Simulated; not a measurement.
# Sb2Ca9N4, a composed functional: a self-consistent calculation at fixed positions

Program: an electronic-structure code (development build), plane waves with its own PAW datasets. The system is an isolated atom, molecule or cluster in a periodic box.

## Input

Lengths are in Å, energies in eV and positions fractional. Keys for the starting density, mixing and convergence are left out.

```yaml
crystal:
  lattice:
    - [12.96347, 0.0, 0.0]
    - [0.0, 12.96347, 0.0]
    - [0.0, 0.0, 12.96347]
  atoms:
    - { symbol: Sb, position: [0.5, 0.322606377, 0.5] }
    - { symbol: Ca, position: [0.322606377, 0.322606377, 0.5] }
    - { symbol: Ca, position: [0.5, 0.322606377, 0.322606377] }
    - { symbol: Ca, position: [0.5, 0.322606377, 0.677393623] }
    - { symbol: Sb, position: [0.5, 0.677393623, 0.5] }
    - { symbol: "N", position: [0.322606377, 0.5, 0.322606377] }
    - { symbol: Ca, position: [0.322606377, 0.677393623, 0.5] }
    - { symbol: Ca, position: [0.5, 0.5, 0.5] }
    - { symbol: Ca, position: [0.5, 0.677393623, 0.322606377] }
    - { symbol: "N", position: [0.322606377, 0.5, 0.677393623] }
    - { symbol: Ca, position: [0.5, 0.677393623, 0.677393623] }
    - { symbol: Ca, position: [0.677393623, 0.322606377, 0.5] }
    - { symbol: "N", position: [0.677393623, 0.5, 0.322606377] }
    - { symbol: Ca, position: [0.677393623, 0.677393623, 0.5] }
    - { symbol: "N", position: [0.677393623, 0.5, 0.677393623] }
kpoints:
  mp_grid: { grid: [1, 1, 1], shift: [0.0, 0.0, 0.0] }
magnetization:
  spin_polarized: false
scf:
  occupations: { method: fermi_dirac }
  lower_state_search: "off"
hamiltonian:
  pseudopotentials: { kind: paw }
  xc: { exchange: r2scan, correlation: pbe }
basis:
  ecutwfc: 500
```

## Result

- Free energy: -30890.6661 eV per cell, -2059.3777 eV per atom (its zero depends on the PAW datasets)
- Energy extrapolated to zero smearing: -30890.4524 eV per cell
- Valence electrons: 140
- k-points at the start of the run: 1
- Spin: not polarised

Electrons near each atom are the smooth valence density's integral over a sphere (radii in Å: Sb 1.40, Ca 1.40, N 1.02). The spheres may overlap, only waves up to 11 Å⁻¹ are summed, and the values aren't ionic charges.

| Atom | Electrons |
|---|---|
| Sb 1 | 14.44 |
| Ca 2 | 8.73 |
| Ca 3 | 8.73 |
| Ca 4 | 8.73 |
| Sb 5 | 14.44 |
| N 6 | 4.27 |
| Ca 7 | 8.73 |
| Ca 8 | 9.14 |
| Ca 9 | 8.73 |
| N 10 | 4.27 |
| Ca 11 | 8.73 |
| Ca 12 | 8.73 |
| N 13 | 4.27 |
| Ca 14 | 8.73 |
| N 15 | 4.27 |

Long-wave Fourier components of the smooth valence density, as its integral over the cell times exp(-iG·r), in electrons:

| h k l | d, Å | Re | Im |
|---|---|---|---|
| 0 0 1 | 12.963 | -102 | 0.00 |
| 0 1 0 | 12.963 | -77.1 | 0.00 |
| 1 0 0 | 12.963 | -102 | 0.00 |
| 0 1 1 | 9.167 | 53.7 | 0.00 |
| 0 1 -1 | 9.167 | 53.7 | 0.00 |
| 1 0 1 | 9.167 | 74.1 | 0.00 |
| 1 0 -1 | 9.167 | 74.1 | 0.00 |
| 1 1 0 | 9.167 | 53.7 | 0.00 |
| 1 -1 0 | 9.167 | 53.7 | 0.00 |
| 1 1 1 | 7.484 | -38.5 | 0.00 |
| 1 1 -1 | 7.484 | -38.5 | 0.00 |
| 1 -1 1 | 7.484 | -38.5 | 0.00 |
| 1 -1 -1 | 7.484 | -38.5 | 0.00 |
| 0 0 2 | 6.482 | 36.1 | 0.00 |

This state isn't known to be the ground state.
